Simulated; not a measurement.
# F8Rb2Au2, r2SCAN: a self-consistent calculation at fixed positions

Program: an electronic-structure code (development build), plane waves with its own PAW datasets. The cell is a known structure type with other elements put in, at an estimated volume. It was generated, and needn't be a real material.

## Input

Lengths are in Å, energies in eV and positions fractional. Keys for the starting density, mixing and convergence are left out.

```yaml
crystal:
  lattice:
    - [0.0, 6.075619, 0.0]
    - [6.075619, 0.0, 0.0]
    - [3.037809, 3.037809, -5.771331]
  atoms:
    - { symbol: F, position: [0.785, 0.285, 0.764] }
    - { symbol: F, position: [0.285, 0.451, 0.764] }
    - { symbol: F, position: [0.451, 0.951, 0.764] }
    - { symbol: F, position: [0.951, 0.785, 0.764] }
    - { symbol: F, position: [0.715, 0.549, 0.236] }
    - { symbol: F, position: [0.215, 0.715, 0.236] }
    - { symbol: F, position: [0.049, 0.215, 0.236] }
    - { symbol: F, position: [0.549, 0.049, 0.236] }
    - { symbol: Rb, position: [0.25, 0.25, 0.5] }
    - { symbol: Rb, position: [0.75, 0.75, 0.5] }
    - { symbol: Au, position: [0.5, 0.0, 0.0] }
    - { symbol: Au, position: [0.0, 0.5, 0.0] }
kpoints:
  mp_grid: { grid: [4, 4, 3], shift: [0.5, 0.5, 0.5] }
magnetization:
  spin_polarized: false
scf:
  occupations: { method: fermi_dirac }
  lower_state_search: "off"
hamiltonian:
  pseudopotentials: { kind: paw }
  xc: r2scan
basis:
  ecutwfc: 500
```

## Result

- Free energy: -39360.9771 eV per cell, -3280.0814 eV per atom (its zero depends on the PAW datasets)
- Energy extrapolated to zero smearing: -39360.9771 eV per cell
- Valence electrons: 112
- k-points at the start of the run: 16
- Spin: not polarised

Electrons near each atom are the smooth valence density's integral over a sphere (radii in Å: F 0.96, Rb 1.40, Au 1.40). The spheres may overlap, only waves up to 11 Å⁻¹ are summed, and the values aren't ionic charges.

| Atom | Electrons |
|---|---|
| F 1 | 6.70 |
| F 2 | 6.70 |
| F 3 | 6.70 |
| F 4 | 6.70 |
| F 5 | 6.70 |
| F 6 | 6.70 |
| F 7 | 6.70 |
| F 8 | 6.70 |
| Rb 9 | 7.51 |
| Rb 10 | 7.51 |
| Au 11 | 17.98 |
| Au 12 | 17.98 |

Long-wave Fourier components of the smooth valence density, as its integral over the cell times exp(-iG·r), in electrons:

| h k l | d, Å | Re | Im |
|---|---|---|---|
| 0 0 1 | 5.771 | 23.0 | 0.00 |
| 1 1 1 | 4.296 | -29.5 | 0.00 |
| 1 -1 0 | 4.296 | -29.5 | 0.00 |
| 1 1 0 | 3.446 | -36.4 | 0.00 |
| 1 -1 1 | 3.446 | -36.4 | 0.00 |
| 1 -1 -1 | 3.446 | -36.4 | 0.00 |
| 1 1 2 | 3.446 | -36.4 | 0.00 |
| 0 2 1 | 3.038 | 9.57 | 0.00 |
| 2 0 1 | 3.038 | 9.57 | 0.00 |
| 0 0 2 | 2.886 | -11.9 | 0.00 |
| 0 2 0 | 2.688 | 11.6 | 0.00 |
| 2 0 0 | 2.688 | 11.6 | 0.00 |
| 0 2 2 | 2.688 | 11.6 | 0.00 |
| 2 0 2 | 2.688 | 11.6 | 0.00 |

This state isn't known to be the ground state.
